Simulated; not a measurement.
# Sb4Be2, a composed functional: a self-consistent calculation at fixed positions

Program: an electronic-structure code (development build), plane waves with its own PAW datasets. The cell is a known structure type with other elements put in, at an estimated volume, with no exact symmetry. It was generated, and needn't be a real material.

## Input

Lengths are in Å, energies in eV and positions fractional. Keys for the starting density, mixing and convergence are left out.

```yaml
crystal:
  lattice:
    - [-0.01825875, -0.05681786, 5.40189465]
    - [5.41454944, -0.05765506, -0.01834357]
    - [2.66254338, 5.0237665, -2.76344747]
  atoms:
    - { symbol: Sb, position: [0.145901, 0.127449, 0.217322] }
    - { symbol: Sb, position: [0.860827, 0.909686, 0.757698] }
    - { symbol: Sb, position: [0.387576, 0.363372, 0.724293] }
    - { symbol: Sb, position: [0.607461, 0.692824, 0.264346] }
    - { symbol: Be, position: [0.314674, 0.99273, 0.024865] }
    - { symbol: Be, position: [0.763638, 0.009895, 0.018902] }
kpoints:
  mp_grid: { grid: [2, 2, 2], shift: [0, 0, 0] }
magnetization:
  spin_polarized: false
scf:
  occupations: { method: fermi_dirac }
hamiltonian:
  pseudopotentials: { kind: paw }
  xc: { exchange: pbesol, correlation: pbesol, exx: { coeff: 0.136 } }
basis:
  ecutwfc: 420
```

## Result

The hybrid ran on the mesh above. Its free energy and density were then corrected to a 4×4×4 mesh, by adding the change that a PBEsol run showed between the two meshes.

- Free energy: -25861.5633 eV per cell, -4310.2606 eV per atom (its zero depends on the PAW datasets)
- Valence electrons: 64
- k-points at the start of the run: 8
- Spin: not polarised

Electrons near each atom are the smooth valence density's integral over a sphere (radii in Å: Sb 1.40, Be 1.31). The spheres may overlap, only waves up to 11 Å⁻¹ are summed, and the values aren't ionic charges.

| Atom | Electrons |
|---|---|
| Sb 1 | 13.20 |
| Sb 2 | 13.05 |
| Sb 3 | 13.06 |
| Sb 4 | 13.36 |
| Be 5 | 3.34 |
| Be 6 | 2.80 |

Long-wave Fourier components of the smooth valence density, as its integral over the cell times exp(-iG·r), in electrons:

| h k l | d, Å | Re | Im |
|---|---|---|---|
| 0 0 1 | 5.022 | 2.69 | -0.31 |
| 0 1 0 | 4.809 | 8.95 | -0.02 |
| 1 0 -1 | 4.800 | 7.04 | -1.74 |
| 0 1 1 | 4.723 | 11.5 | -2.91 |
| 1 0 0 | 4.715 | -3.80 | -0.50 |
| 1 -1 -1 | 3.837 | -2.85 | -1.30 |
| 1 1 0 | 3.810 | -3.58 | 0.53 |
| 1 1 -1 | 3.080 | 35.0 | -7.37 |
| 1 -1 0 | 3.049 | 33.6 | 4.95 |
| 1 -1 -2 | 3.049 | -30.8 | -0.85 |
| 1 1 1 | 2.992 | -34.4 | 3.21 |
| 0 1 -1 | 2.875 | 0.30 | 0.62 |
| 1 0 -2 | 2.873 | 8.50 | 0.39 |
| 0 1 2 | 2.821 | -9.39 | -1.48 |

This state isn't known to be the ground state.
